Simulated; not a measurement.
# Bi4Tl2Ge4, ωPBEh: a self-consistent calculation at fixed positions

Program: an electronic-structure code (development build), plane waves with its own PAW datasets. The cell is a known structure type with other elements put in, then strained and with its atoms displaced. It was generated, and needn't be a real material.

## Input

Lengths are in Å, energies in eV and positions fractional. Keys for the starting density, mixing and convergence are left out.

```yaml
crystal:
  lattice:
    - [7.593091, 0.034923, 0.024025]
    - [0.034923, 7.589695, 0.120078]
    - [0.013878, 0.069363, 4.325652]
  atoms:
    - { symbol: Bi, position: [0.172554, 0.67238, 0.494115] }
    - { symbol: Bi, position: [0.326751, 0.180299, 0.520412] }
    - { symbol: Bi, position: [0.823596, 0.329935, 0.504202] }
    - { symbol: Bi, position: [0.659488, 0.822093, 0.510093] }
    - { symbol: Tl, position: [0.994393, 0.992518, 0.006044] }
    - { symbol: Tl, position: [0.491094, 0.485884, 0.985216] }
    - { symbol: Ge, position: [0.386416, 0.891193, 0.990939] }
    - { symbol: Ge, position: [0.117667, 0.367558, 0.006858] }
    - { symbol: Ge, position: [0.61548, 0.120737, 0.996393] }
    - { symbol: Ge, position: [0.883869, 0.610028, 0.030144] }
kpoints:
  mp_grid: { grid: [1, 1, 3], shift: [0, 0, 0] }
magnetization:
  spin_polarized: false
scf:
  occupations: { method: fermi_dirac }
hamiltonian:
  pseudopotentials: { kind: paw }
  xc: wpbeh
basis:
  ecutwfc: 420
```

## Result

The hybrid ran on the mesh above. Its free energy and density were then corrected to a 3×3×4 mesh, by adding the change that a PBE run showed between the two meshes.

- Free energy: -89602.2660 eV per cell, -8960.2266 eV per atom (its zero depends on the PAW datasets)
- Valence electrons: 142
- k-points at the start of the run: 2
- Spin: not polarised

Electrons near each atom are the smooth valence density's integral over a sphere (radii in Å: Bi 1.40, Tl 1.40, Ge 1.40). The spheres may overlap, only waves up to 11 Å⁻¹ are summed, and the values aren't ionic charges.

| Atom | Electrons |
|---|---|
| Bi 1 | 12.76 |
| Bi 2 | 12.80 |
| Bi 3 | 12.79 |
| Bi 4 | 12.77 |
| Tl 5 | 11.29 |
| Tl 6 | 11.29 |
| Ge 7 | 12.85 |
| Ge 8 | 12.84 |
| Ge 9 | 12.87 |
| Ge 10 | 12.83 |

Long-wave Fourier components of the smooth valence density, as its integral over the cell times exp(-iG·r), in electrons:

| h k l | d, Å | Re | Im |
|---|---|---|---|
| 1 0 0 | 7.593 | -1.43 | -0.65 |
| 0 1 0 | 7.587 | -0.40 | -2.53 |
| 1 1 0 | 5.391 | -17.1 | 0.10 |
| 1 -1 0 | 5.343 | -15.8 | -0.87 |
| 0 0 1 | 4.324 | 21.5 | 0.70 |
| 0 1 1 | 3.809 | 3.67 | 0.04 |
| 2 0 0 | 3.796 | 1.01 | 0.40 |
| 0 2 0 | 3.793 | -2.27 | 2.57 |
| 1 0 1 | 3.767 | 1.87 | -4.59 |
| 1 0 -1 | 3.748 | -0.87 | 4.56 |
| 0 1 -1 | 3.706 | -0.21 | -4.47 |
| 1 1 1 | 3.418 | 0.68 | 2.07 |
| 2 1 0 | 3.407 | 0.77 | 0.10 |
| 1 2 0 | 3.406 | 1.92 | 0.11 |

This state isn't known to be the ground state.
